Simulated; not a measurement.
# Ni2Ga4La2, r2SCAN with spin-orbit coupling: a self-consistent calculation at fixed positions

Program: an electronic-structure code (development build), plane waves with its own PAW datasets. The cell is a known structure type with other elements put in, at an estimated volume. It was generated, and needn't be a real material.

## Input

Lengths are in Å, energies in eV and positions fractional. Keys for the starting density, mixing and convergence are left out.

```yaml
crystal:
  lattice:
    - [4.23709, 0.0, 0.0]
    - [2.118545, -8.876462, 0.0]
    - [0.0, 0.0, -4.177456]
  atoms:
    - { symbol: Ni, position: [0.416, 0.168, 0.5] }
    - { symbol: Ni, position: [0.584, 0.832, 0.5] }
    - { symbol: Ga, position: [0.0, 0.0, 0.5] }
    - { symbol: La, position: [0.136, 0.728, 0.0] }
    - { symbol: La, position: [0.864, 0.272, 0.0] }
    - { symbol: Ga, position: [0.288, 0.424, 0.5] }
    - { symbol: Ga, position: [0.712, 0.576, 0.5] }
    - { symbol: Ga, position: [0.5, 0.0, 0.0] }
kpoints:
  mp_grid: { grid: [5, 2, 4], shift: [0.0, 0.5, 0.0] }
magnetization:
  noncollinear: true
  spin_orbit: true
scf:
  occupations: { method: cold, width: 0.0181 }
hamiltonian:
  pseudopotentials: { kind: paw_fr }
  xc: r2scan
basis:
  ecutwfc: 500
```

## Result

- Free energy: -39344.9522 eV per cell, -4918.1190 eV per atom (its zero depends on the PAW datasets)
- Energy extrapolated to zero smearing: -39344.9518 eV per cell
- Valence electrons: 110
- k-points at the start of the run: 15
- Spin: spinor wavefunctions, with every site's spin moment under 0.01 μB

Electrons near each atom are the smooth valence density's integral over a sphere (radii in Å: Ni 1.38, Ga 1.40, La 1.40). The spheres may overlap, only waves up to 11 Å⁻¹ are summed, and the values aren't ionic charges.

| Atom | Electrons |
|---|---|
| Ni 1 | 17.80 |
| Ni 2 | 17.80 |
| Ga 3 | 12.22 |
| La 4 | 8.21 |
| La 5 | 8.21 |
| Ga 6 | 12.32 |
| Ga 7 | 12.32 |
| Ga 8 | 12.22 |

Long-wave Fourier components of the smooth valence density, as its integral over the cell times exp(-iG·r), in electrons:

| h k l | d, Å | Re | Im |
|---|---|---|---|
| 0 1 0 | 8.877 | 17.2 | 0.00 |
| 0 2 0 | 4.438 | 5.11 | 0.00 |
| 0 0 1 | 4.178 | -39.8 | 0.00 |
| 1 0 0 | 4.121 | -23.6 | 0.00 |
| 1 1 0 | 4.121 | -23.6 | 0.00 |
| 0 1 1 | 3.780 | 1.84 | 0.00 |
| 0 1 -1 | 3.780 | 1.84 | 0.00 |
| 1 2 0 | 3.445 | 5.09 | 0.00 |
| 1 -1 0 | 3.445 | 5.09 | 0.00 |
| 0 2 1 | 3.042 | -4.15 | 0.00 |
| 0 2 -1 | 3.042 | -4.15 | 0.00 |
| 0 3 0 | 2.959 | -8.60 | 0.00 |
| 1 0 1 | 2.934 | 14.5 | 0.00 |
| 1 0 -1 | 2.934 | 14.5 | 0.00 |

This state isn't known to be the ground state.
